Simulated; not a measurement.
# IrHf, HSE06: a self-consistent calculation at fixed positions

Program: an electronic-structure code (development build), plane waves with its own PAW datasets. The cell is a known structure type with other elements put in, at an estimated volume. It was generated, and needn't be a real material.

## Input

Lengths are in Å, energies in eV and positions fractional. Keys for the starting density, mixing and convergence are left out.

```yaml
crystal:
  lattice:
    - [3.27116386, 0.0, 0.0]
    - [0.0, 3.27116386, 0.0]
    - [0.0, 0.0, 3.27116386]
  atoms:
    - { symbol: Ir, position: [0.5, 0.5, 0.5] }
    - { symbol: Hf, position: [0.0, 0.0, 0.0] }
kpoints:
  mp_grid: { grid: [4, 4, 4], shift: [0, 0, 0] }
magnetization:
  spin_polarized: false
scf:
  occupations: { method: fermi_dirac }
hamiltonian:
  pseudopotentials: { kind: paw }
  xc: hse06
basis:
  ecutwfc: 420
```

## Result

The hybrid ran on the mesh above. Its free energy and density were then corrected to a 6×6×6 mesh, by adding the change that a PBE run showed between the two meshes.

- Free energy: -27660.4180 eV per cell, -13830.2090 eV per atom (its zero depends on the PAW datasets)
- Valence electrons: 43
- k-points at the start of the run: 10
- Spin: not polarised

Electrons near each atom are the smooth valence density's integral over a sphere (radii in Å: Ir 1.40, Hf 1.40). The spheres may overlap, only waves up to 11 Å⁻¹ are summed, and the values aren't ionic charges.

| Atom | Electrons |
|---|---|
| Ir 1 | 16.13 |
| Hf 2 | 24.03 |

Long-wave Fourier components of the smooth valence density, as its integral over the cell times exp(-iG·r), in electrons:

| h k l | d, Å | Re | Im |
|---|---|---|---|
| 0 0 1 | 3.271 | 7.48 | 0.00 |
| 0 1 0 | 3.271 | 7.48 | 0.00 |
| 1 0 0 | 3.271 | 7.48 | 0.00 |
| 0 1 1 | 2.313 | 21.3 | 0.00 |
| 0 1 -1 | 2.313 | 21.3 | 0.00 |
| 1 0 1 | 2.313 | 21.3 | 0.00 |
| 1 0 -1 | 2.313 | 21.3 | 0.00 |
| 1 1 0 | 2.313 | 21.3 | 0.00 |
| 1 -1 0 | 2.313 | 21.3 | 0.00 |
| 1 1 1 | 1.889 | 6.32 | 0.00 |
| 1 1 -1 | 1.889 | 6.32 | 0.00 |
| 1 -1 1 | 1.889 | 6.32 | 0.00 |
| 1 -1 -1 | 1.889 | 6.32 | 0.00 |
| 0 0 2 | 1.636 | 12.8 | 0.00 |

This state isn't known to be the ground state.
